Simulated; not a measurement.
# F6ClMn, LDA with spin-orbit coupling: a self-consistent calculation at fixed positions

Program: an electronic-structure code (development build), plane waves with its own PAW datasets. The cell is a known structure type with other elements put in, then strained and with its atoms displaced. It was generated, and needn't be a real material.

## Input

Lengths are in Å, energies in eV and positions fractional. Keys for the starting density, mixing and convergence are left out.

```yaml
crystal:
  lattice:
    - [5.102941, 0.014002, 0.018526]
    - [-2.539345, 4.435588, 0.021301]
    - [0.00918, -2.928834, 4.813569]
  atoms:
    - { symbol: F, position: [0.274735, 0.885108, 0.768571] }
    - { symbol: F, position: [0.855294, 0.106615, 0.771788] }
    - { symbol: F, position: [0.65511, 0.490616, 0.755901] }
    - { symbol: F, position: [0.749418, 0.114442, 0.234836] }
    - { symbol: F, position: [0.098478, 0.916462, 0.241247] }
    - { symbol: F, position: [0.378064, 0.4922, 0.230722] }
    - { symbol: Cl, position: [0.031175, 0.982416, 0.971772] }
    - { symbol: Mn, position: [0.476445, 0.980963, 0.508958], spin: 4.5, spin_axis: [-0.55971, 0.05184, -0.82706] }
kpoints:
  mp_grid: { grid: [4, 5, 4], shift: [0.0, 0.0, 0.0] }
magnetization:
  noncollinear: true
  spin_orbit: true
scf:
  occupations: { method: fermi_dirac, width: 0.0109 }
hamiltonian:
  pseudopotentials: { kind: paw_fr }
  xc: lda
basis:
  ecutwfc: 420
```

## Result

- Free energy: -9638.5691 eV per cell, -1204.8211 eV per atom (its zero depends on the PAW datasets)
- Energy extrapolated to zero smearing: -9638.5681 eV per cell
- Valence electrons: 64
- k-points at the start of the run: 80
- Spin: spinor wavefunctions
- Total spin moment of the cell: about (-1.9, 1.6, -3.0) μB

Electrons near each atom are the smooth valence density's integral over a sphere (radii in Å: F 0.96, Cl 1.28, Mn 1.40). The spheres may overlap, only waves up to 11 Å⁻¹ are summed, and the values aren't ionic charges. The spin moments are the program's own, under a smooth weight round each atom that overlaps its neighbours', so an atom can show some of a neighbour's spin and they needn't add up to the total.

| Atom | Electrons | Spin moment (x, y, z), μB |
|---|---|---|
| F 1 | 6.69 | -0.12, 0.10, -0.18 |
| F 2 | 6.62 | -0.08, 0.07, -0.12 |
| F 3 | 6.63 | -0.03, 0.03, -0.05 |
| F 4 | 6.56 | -0.05, 0.04, -0.08 |
| F 5 | 6.63 | -0.05, 0.04, -0.07 |
| F 6 | 6.61 | -0.02, 0.01, -0.02 |
| Cl 7 | 6.41 | 0.07, -0.06, 0.11 |
| Mn 8 | 14.34 | -1.84, 1.55, -2.81 |

Long-wave Fourier components of the smooth valence density, as its integral over the cell times exp(-iG·r), in electrons:

| h k l | d, Å | Re | Im |
|---|---|---|---|
| 0 0 1 | 4.833 | -3.99 | 1.44 |
| 1 0 0 | 4.257 | -7.61 | -0.23 |
| 0 1 -1 | 4.231 | -5.15 | -2.06 |
| 1 -1 0 | 4.224 | -6.13 | -1.51 |
| 0 1 0 | 3.811 | 22.1 | 0.32 |
| 1 -1 1 | 3.770 | 21.2 | -4.54 |
| 1 0 -1 | 3.762 | 20.2 | 2.02 |
| 1 0 1 | 2.825 | 7.92 | -0.14 |
| 1 -1 -1 | 2.802 | 6.88 | 4.14 |
| 0 1 -2 | 2.790 | 6.78 | 1.07 |
| 1 1 -1 | 2.567 | -0.47 | 3.74 |
| 1 -2 1 | 2.555 | -6.00 | -2.82 |
| 2 -1 0 | 2.551 | 1.94 | -0.82 |
| 0 1 1 | 2.444 | -7.01 | -0.61 |

This state isn't known to be the ground state.
